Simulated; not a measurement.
# Tl2K2O2, r2SCAN: a self-consistent calculation at fixed positions

Program: an electronic-structure code (development build), plane waves with its own PAW datasets. The cell is strained, with displaced atoms. It was generated, and needn't be a real material.

## Input

Lengths are in Å, energies in eV and positions fractional. Keys for the starting density, mixing and convergence are left out.

```yaml
crystal:
  lattice:
    - [0.009113, 3.686842, 0.00019]
    - [6.538165, -1.827225, 0.002138]
    - [1.813115, 0.004177, -6.105483]
  atoms:
    - { symbol: Tl, position: [0.371262, 0.74017, 0.827648] }
    - { symbol: Tl, position: [0.699528, 0.297899, 0.116997] }
    - { symbol: K, position: [0.072135, 0.251989, 0.680867] }
    - { symbol: K, position: [0.8673, 0.72904, 0.312485] }
    - { symbol: O, position: [0.745922, 0.52391, 0.752231] }
    - { symbol: O, position: [0.228258, 0.478952, 0.255788] }
kpoints:
  mp_grid: { grid: [5, 3, 3], shift: [0.5, 0.5, 0.5] }
magnetization:
  spin_polarized: false
scf:
  occupations: { method: fermi_dirac, width: 0.0291 }
  lower_state_search: "off"
hamiltonian:
  pseudopotentials: { kind: paw }
  xc: r2scan
basis:
  ecutwfc: 500
```

## Result

- Free energy: -27140.1979 eV per cell, -4523.3663 eV per atom (its zero depends on the PAW datasets)
- Energy extrapolated to zero smearing: -27140.1979 eV per cell
- Valence electrons: 56
- k-points at the start of the run: 23
- Spin: not polarised

Electrons near each atom are the smooth valence density's integral over a sphere (radii in Å: Tl 1.40, K 1.40, O 0.95). The spheres may overlap, only waves up to 11 Å⁻¹ are summed, and the values aren't ionic charges.

| Atom | Electrons |
|---|---|
| Tl 1 | 11.22 |
| Tl 2 | 11.27 |
| K 3 | 7.88 |
| K 4 | 7.90 |
| O 5 | 5.57 |
| O 6 | 5.55 |

Long-wave Fourier components of the smooth valence density, as the integral over the cell of the density times exp(-iG·r), in electrons:

| h k l | d, Å | Re | Im |
|---|---|---|---|
| 0 1 0 | 6.273 | -16.5 | 0.45 |
| 0 0 1 | 6.106 | 7.04 | 2.11 |
| 0 1 1 | 5.172 | -6.16 | 0.14 |
| 0 1 -1 | 3.861 | 2.12 | -3.81 |
| 1 0 0 | 3.542 | 1.36 | 3.62 |
| 1 -1 0 | 3.533 | -5.16 | 2.12 |
| 0 2 1 | 3.182 | 0.62 | 0.57 |
| 1 0 1 | 3.176 | -1.93 | -0.28 |
| 1 -1 -1 | 3.170 | -2.88 | -0.69 |
| 0 2 0 | 3.136 | -14.5 | 1.78 |
| 0 1 2 | 3.116 | -10.7 | -4.29 |
| 0 0 2 | 3.053 | -19.6 | -1.02 |
| 1 0 -1 | 2.962 | -12.2 | 4.70 |
| 1 -1 1 | 2.957 | -14.2 | -1.87 |

This state isn't known to be the ground state.
